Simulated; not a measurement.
# YbRu2S2, a composed functional: a self-consistent calculation at fixed positions

Program: an electronic-structure code (development build), plane waves with its own PAW datasets. The cell is a known structure type with other elements put in, at an estimated volume. It was generated, and needn't be a real material.

## Input

Lengths are in Å, energies in eV and positions fractional. Keys for the starting density, mixing and convergence are left out.

```yaml
crystal:
  lattice:
    - [0.0, 4.270045, 0.0]
    - [4.270045, 0.0, 0.0]
    - [2.135023, 2.135023, -5.03478]
  atoms:
    - { symbol: Yb, position: [0.0, 0.0, 0.0] }
    - { symbol: Ru, position: [0.75, 0.25, 0.5] }
    - { symbol: Ru, position: [0.25, 0.75, 0.5] }
    - { symbol: S, position: [0.375, 0.375, 0.25] }
    - { symbol: S, position: [0.625, 0.625, 0.75] }
kpoints:
  mp_grid: { grid: [3, 3, 2], shift: [0, 0, 0] }
magnetization:
  spin_polarized: false
scf:
  occupations: { method: fermi_dirac }
hamiltonian:
  pseudopotentials: { kind: paw }
  xc: { preset: r2scan0, exx: 0.176 }
basis:
  ecutwfc: 500
```

## Result

The hybrid ran on the mesh above. Its free energy and density were then corrected to a 5×5×4 mesh, by adding the change that an r2SCAN run showed between the two meshes.

- Free energy: -27394.1677 eV per cell, -5478.8335 eV per atom (its zero depends on the PAW datasets)
- Valence electrons: 68
- k-points at the start of the run: 8
- Spin: not polarised

Electrons near each atom are the smooth valence density's integral over a sphere (radii in Å: Yb 1.40, Ru 1.40, S 1.32). The spheres may overlap, only waves up to 11 Å⁻¹ are summed, and the values aren't ionic charges.

| Atom | Electrons |
|---|---|
| Yb 1 | 22.01 |
| Ru 2 | 15.14 |
| Ru 3 | 15.14 |
| S 4 | 5.46 |
| S 5 | 5.46 |

Long-wave Fourier components of the smooth valence density, as its integral over the cell times exp(-iG·r), in electrons:

| h k l | d, Å | Re | Im |
|---|---|---|---|
| 0 0 1 | 5.035 | -5.99 | 0.00 |
| 0 1 1 | 3.931 | 13.7 | 0.00 |
| 1 0 1 | 3.931 | 13.7 | 0.00 |
| 0 1 0 | 3.931 | 13.7 | 0.00 |
| 1 0 0 | 3.931 | 13.7 | 0.00 |
| 1 -1 0 | 3.019 | 2.24 | 0.00 |
| 1 1 1 | 3.019 | 2.23 | 0.00 |
| 0 1 2 | 2.639 | 18.0 | 0.00 |
| 0 1 -1 | 2.639 | 18.0 | 0.00 |
| 1 0 2 | 2.639 | 18.0 | 0.00 |
| 1 0 -1 | 2.639 | 18.0 | 0.00 |
| 1 1 0 | 2.589 | 31.7 | 0.00 |
| 1 1 2 | 2.589 | 31.7 | 0.00 |
| 1 -1 1 | 2.589 | 31.7 | 0.00 |

This state isn't known to be the ground state.
